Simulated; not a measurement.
# K2Sb2O4, r2SCAN: a self-consistent calculation at fixed positions

Program: an electronic-structure code (development build), plane waves with its own PAW datasets. The cell is a known structure type with other elements put in, at an estimated volume. It was generated, and needn't be a real material.

## Input

Lengths are in Å, energies in eV and positions fractional. Keys for the starting density, mixing and convergence are left out.

```yaml
crystal:
  lattice:
    - [3.934295, 4.745259, 0.0]
    - [3.934295, -4.745259, 0.0]
    - [2.861732, 0.0, -4.597565]
  atoms:
    - { symbol: K, position: [0.64782, 0.35218, 0.75] }
    - { symbol: K, position: [0.35218, 0.64782, 0.25] }
    - { symbol: Sb, position: [0.08025, 0.91975, 0.75] }
    - { symbol: Sb, position: [0.91975, 0.08025, 0.25] }
    - { symbol: O, position: [0.7868, 0.8742, 0.7015] }
    - { symbol: O, position: [0.1258, 0.2132, 0.7985] }
    - { symbol: O, position: [0.2132, 0.1258, 0.2985] }
    - { symbol: O, position: [0.8742, 0.7868, 0.2015] }
kpoints:
  mp_grid: { grid: [4, 4, 4], shift: [0.5, 0.5, 0.0] }
magnetization:
  spin_polarized: false
scf:
  occupations: { method: gaussian, width: 0.2619 }
  lower_state_search: "off"
hamiltonian:
  pseudopotentials: { kind: paw }
  xc: r2scan
basis:
  ecutwfc: 500
```

## Result

- Free energy: -18359.6918 eV per cell, -2294.9615 eV per atom (its zero depends on the PAW datasets)
- Energy extrapolated to zero smearing: -18359.6918 eV per cell
- Valence electrons: 72
- k-points at the start of the run: 22
- Spin: not polarised

Electrons near each atom are the smooth valence density's integral over a sphere (radii in Å: K 1.40, Sb 1.40, O 0.95). The spheres may overlap, only waves up to 11 Å⁻¹ are summed, and the values aren't ionic charges.

| Atom | Electrons |
|---|---|
| K 1 | 7.80 |
| K 2 | 7.80 |
| Sb 3 | 13.73 |
| Sb 4 | 13.73 |
| O 5 | 5.79 |
| O 6 | 5.79 |
| O 7 | 5.79 |
| O 8 | 5.79 |

Long-wave Fourier components of the smooth valence density, as its integral over the cell times exp(-iG·r), in electrons:

| h k l | d, Å | Re | Im |
|---|---|---|---|
| 0 1 0 | 5.463 | 23.3 | 0.00 |
| 1 0 0 | 5.463 | 23.3 | 0.00 |
| 1 -1 0 | 4.745 | 27.0 | 0.00 |
| 0 1 1 | 4.642 | 0.67 | 0.00 |
| 1 0 1 | 4.642 | -0.67 | 0.00 |
| 1 1 0 | 3.340 | 19.8 | 0.00 |
| 1 -1 -1 | 3.302 | -16.9 | 0.00 |
| 1 -1 1 | 3.302 | 16.9 | 0.00 |
| 0 2 1 | 2.981 | -31.9 | 0.00 |
| 2 0 1 | 2.981 | 31.9 | 0.00 |
| 0 1 -1 | 2.946 | -2.81 | 0.00 |
| 1 0 -1 | 2.946 | 2.81 | 0.00 |
| 1 -2 0 | 2.859 | 15.4 | 0.00 |
| 2 -1 0 | 2.859 | 15.4 | 0.00 |

This state isn't known to be the ground state.
